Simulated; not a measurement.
# Na2H2F4, PBE: a self-consistent calculation at fixed positions

Program: an electronic-structure code (development build), plane waves with its own PAW datasets. The cell is a known structure type with other elements put in, at an estimated volume. It was generated, and needn't be a real material.

## Input

Lengths are in Å, energies in eV and positions fractional. Keys for the starting density, mixing and convergence are left out.

```yaml
crystal:
  lattice:
    - [-2.602213, 2.602213, 3.125409]
    - [2.602213, -2.602213, 3.125409]
    - [2.602213, 2.602213, -3.125409]
  atoms:
    - { symbol: Na, position: [0.25, 0.25, 0.0] }
    - { symbol: Na, position: [0.75, 0.75, 0.0] }
    - { symbol: H, position: [0.5, 0.0, 0.5] }
    - { symbol: H, position: [0.0, 0.5, 0.5] }
    - { symbol: F, position: [0.6408, 0.1408, 0.7816] }
    - { symbol: F, position: [0.1408, 0.3592, 0.5] }
    - { symbol: F, position: [0.3592, 0.8592, 0.2184] }
    - { symbol: F, position: [0.8592, 0.6408, 0.5] }
kpoints:
  mp_grid: { grid: [5, 5, 5], shift: [0.5, 0.5, 0.5] }
magnetization:
  spin_polarized: false
scf:
  occupations: { method: fermi_dirac }
  lower_state_search: "off"
hamiltonian:
  pseudopotentials: { kind: paw }
  xc: pbe
basis:
  ecutwfc: 420
```

## Result

- Free energy: -6243.6870 eV per cell, -780.4609 eV per atom (its zero depends on the PAW datasets)
- Energy extrapolated to zero smearing: -6243.6870 eV per cell
- Valence electrons: 48
- k-points at the start of the run: 18
- Spin: not polarised

Electrons near each atom are the smooth valence density's integral over a sphere (radii in Å: Na 1.40, H 0.66, F 0.96). The spheres may overlap, only waves up to 11 Å⁻¹ are summed, and the values aren't ionic charges.

| Atom | Electrons |
|---|---|
| Na 1 | 8.21 |
| Na 2 | 8.21 |
| H 3 | 1.30 |
| H 4 | 1.30 |
| F 5 | 6.84 |
| F 6 | 6.84 |
| F 7 | 6.84 |
| F 8 | 6.84 |

Long-wave Fourier components of the smooth valence density, as its integral over the cell times exp(-iG·r), in electrons:

| h k l | d, Å | Re | Im |
|---|---|---|---|
| 0 0 1 | 3.680 | 3.49 | 0.00 |
| 1 -1 0 | 3.680 | 3.49 | 0.00 |
| 1 1 -1 | 3.125 | 10.1 | 0.00 |
| 1 -1 1 | 2.602 | 9.31 | 0.00 |
| 1 -1 -1 | 2.602 | 9.31 | 0.00 |
| 0 2 -1 | 2.382 | -20.3 | 0.00 |
| 1 1 0 | 2.382 | -20.3 | 0.00 |
| 1 1 -2 | 2.382 | -20.3 | 0.00 |
| 2 0 -1 | 2.382 | -20.3 | 0.00 |
| 0 1 1 | 2.181 | 13.3 | 0.00 |
| 0 1 -2 | 2.181 | -13.3 | 0.00 |
| 1 0 1 | 2.181 | -13.3 | 0.00 |
| 1 0 -2 | 2.181 | 13.3 | 0.00 |
| 1 -2 0 | 2.181 | -13.3 | 0.00 |

This state isn't known to be the ground state.
